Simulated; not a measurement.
# Rh4Lu4Si4, r2SCAN: a self-consistent calculation at fixed positions

Program: an electronic-structure code (development build), plane waves with its own PAW datasets. The cell is a known structure type with other elements put in, at an estimated volume. It was generated, and needn't be a real material.

## Input

Lengths are in Å, energies in eV and positions fractional. Keys for the starting density, mixing and convergence are left out.

```yaml
crystal:
  lattice:
    - [6.617911, 0.0, 0.0]
    - [0.0, 4.115264, 0.0]
    - [0.0, 0.0, 7.401296]
  atoms:
    - { symbol: Rh, position: [0.34135, 0.25, 0.43765] }
    - { symbol: Rh, position: [0.15865, 0.75, 0.93765] }
    - { symbol: Rh, position: [0.84135, 0.25, 0.06235] }
    - { symbol: Rh, position: [0.65865, 0.75, 0.56235] }
    - { symbol: Lu, position: [0.99114, 0.25, 0.6864] }
    - { symbol: Lu, position: [0.50886, 0.75, 0.1864] }
    - { symbol: Lu, position: [0.49114, 0.25, 0.8136] }
    - { symbol: Lu, position: [0.00886, 0.75, 0.3136] }
    - { symbol: Si, position: [0.206, 0.25, 0.1151] }
    - { symbol: Si, position: [0.294, 0.75, 0.6151] }
    - { symbol: Si, position: [0.706, 0.25, 0.3849] }
    - { symbol: Si, position: [0.794, 0.75, 0.8849] }
kpoints:
  mp_grid: { grid: [3, 5, 3], shift: [0.0, 0.0, 0.0] }
magnetization:
  spin_polarized: false
scf:
  occupations: { method: fermi_dirac, width: 0.0568 }
  lower_state_search: "off"
hamiltonian:
  pseudopotentials: { kind: paw }
  xc: r2scan
basis:
  ecutwfc: 500
```

## Result

- Free energy: -87205.8267 eV per cell, -7267.1522 eV per atom (its zero depends on the PAW datasets)
- Energy extrapolated to zero smearing: -87205.7977 eV per cell
- Valence electrons: 184
- k-points at the start of the run: 12
- Spin: not polarised

Electrons near each atom are the smooth valence density's integral over a sphere (radii in Å: Rh 1.40, Lu 1.40, Si 1.40). The spheres may overlap, only waves up to 11 Å⁻¹ are summed, and the values aren't ionic charges.

| Atom | Electrons |
|---|---|
| Rh 1 | 16.55 |
| Rh 2 | 16.55 |
| Rh 3 | 16.55 |
| Rh 4 | 16.55 |
| Lu 5 | 23.00 |
| Lu 6 | 23.00 |
| Lu 7 | 23.00 |
| Lu 8 | 23.00 |
| Si 9 | 3.75 |
| Si 10 | 3.75 |
| Si 11 | 3.75 |
| Si 12 | 3.75 |

Long-wave Fourier components of the smooth valence density, as its integral over the cell times exp(-iG·r), in electrons:

| h k l | d, Å | Re | Im |
|---|---|---|---|
| 1 0 1 | 4.933 | -2.44 | 0.00 |
| 1 0 -1 | 4.933 | -2.44 | 0.00 |
| 0 0 2 | 3.701 | -17.3 | 0.00 |
| 0 1 1 | 3.597 | 46.5 | 0.00 |
| 0 1 -1 | 3.597 | -46.5 | 0.00 |
| 2 0 0 | 3.309 | 48.2 | 0.00 |
| 1 0 2 | 3.230 | 24.8 | 0.00 |
| 1 0 -2 | 3.230 | -24.8 | 0.00 |
| 1 1 1 | 3.160 | 29.7 | 0.00 |
| 1 1 -1 | 3.160 | 29.7 | 0.00 |
| 1 -1 1 | 3.160 | -29.7 | 0.00 |
| 1 -1 -1 | 3.160 | -29.7 | 0.00 |
| 2 0 1 | 3.021 | 6.38 | 0.00 |
| 2 0 -1 | 3.021 | -6.38 | 0.00 |

This state isn't known to be the ground state.
